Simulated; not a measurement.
# P4Te6, PBE: a self-consistent calculation at fixed positions

Program: an electronic-structure code (development build), plane waves with its own PAW datasets. The cell is a known structure type with other elements put in, then strained and with its atoms displaced. It was generated, and needn't be a real material.

## Input

Lengths are in Å, energies in eV and positions fractional. Keys for the starting density, mixing and convergence are left out.

```yaml
crystal:
  lattice:
    - [-0.004818, 3.861688, -3.1e-05]
    - [6.884801, -1.939449, 0.020721]
    - [0.816367, -0.000979, -9.446073]
  atoms:
    - { symbol: P, position: [0.184553, 0.393106, 0.859752] }
    - { symbol: P, position: [0.812519, 0.603003, 0.138134] }
    - { symbol: P, position: [0.647259, 0.238287, 0.553328] }
    - { symbol: P, position: [0.402261, 0.763312, 0.440188] }
    - { symbol: Te, position: [0.989619, 0.055135, 0.708389] }
    - { symbol: Te, position: [0.976713, 0.938965, 0.289487] }
    - { symbol: Te, position: [0.776169, 0.573925, 0.657172] }
    - { symbol: Te, position: [0.234045, 0.460332, 0.340238] }
    - { symbol: Te, position: [0.384001, 0.74703, 0.980247] }
    - { symbol: Te, position: [0.652298, 0.249798, 0.028354] }
kpoints:
  mp_grid: { grid: [5, 3, 2], shift: [0.5, 0.0, 0.0] }
magnetization:
  spin_polarized: false
scf:
  occupations: { method: fermi_dirac }
  lower_state_search: "off"
hamiltonian:
  pseudopotentials: { kind: paw }
  xc: pbe
basis:
  ecutwfc: 420
```

## Result

- Free energy: -44900.4008 eV per cell, -4490.0401 eV per atom (its zero depends on the PAW datasets)
- Energy extrapolated to zero smearing: -44900.3854 eV per cell
- Valence electrons: 116
- k-points at the start of the run: 16
- Spin: not polarised

Electrons near each atom are the smooth valence density's integral over a sphere (radii in Å: P 1.39, Te 1.40). The spheres may overlap, only waves up to 11 Å⁻¹ are summed, and the values aren't ionic charges.

| Atom | Electrons |
|---|---|
| P 1 | 4.33 |
| P 2 | 4.44 |
| P 3 | 4.29 |
| P 4 | 4.49 |
| Te 5 | 14.06 |
| Te 6 | 14.07 |
| Te 7 | 14.05 |
| Te 8 | 14.17 |
| Te 9 | 14.11 |
| Te 10 | 14.10 |

Long-wave Fourier components of the smooth valence density, as its integral over the cell times exp(-iG·r), in electrons:

| h k l | d, Å | Re | Im |
|---|---|---|---|
| 0 0 1 | 9.448 | 3.09 | -1.11 |
| 0 1 0 | 6.859 | -6.00 | 3.25 |
| 0 1 1 | 5.784 | 6.25 | -0.42 |
| 0 1 -1 | 5.343 | -0.50 | -2.43 |
| 0 0 2 | 4.724 | -4.44 | -1.56 |
| 0 1 2 | 4.051 | -12.8 | -1.92 |
| 0 1 -2 | 3.748 | -5.13 | 0.00 |
| 1 -1 0 | 3.720 | 7.04 | 4.75 |
| 1 0 0 | 3.715 | 8.60 | 4.43 |
| 1 -1 -1 | 3.488 | -25.2 | -0.31 |
| 1 0 1 | 3.484 | -28.5 | 1.38 |
| 1 -1 1 | 3.435 | -12.6 | 2.21 |
| 1 0 -1 | 3.431 | -4.31 | -0.48 |
| 0 2 0 | 3.429 | 6.82 | -3.16 |

This state isn't known to be the ground state.
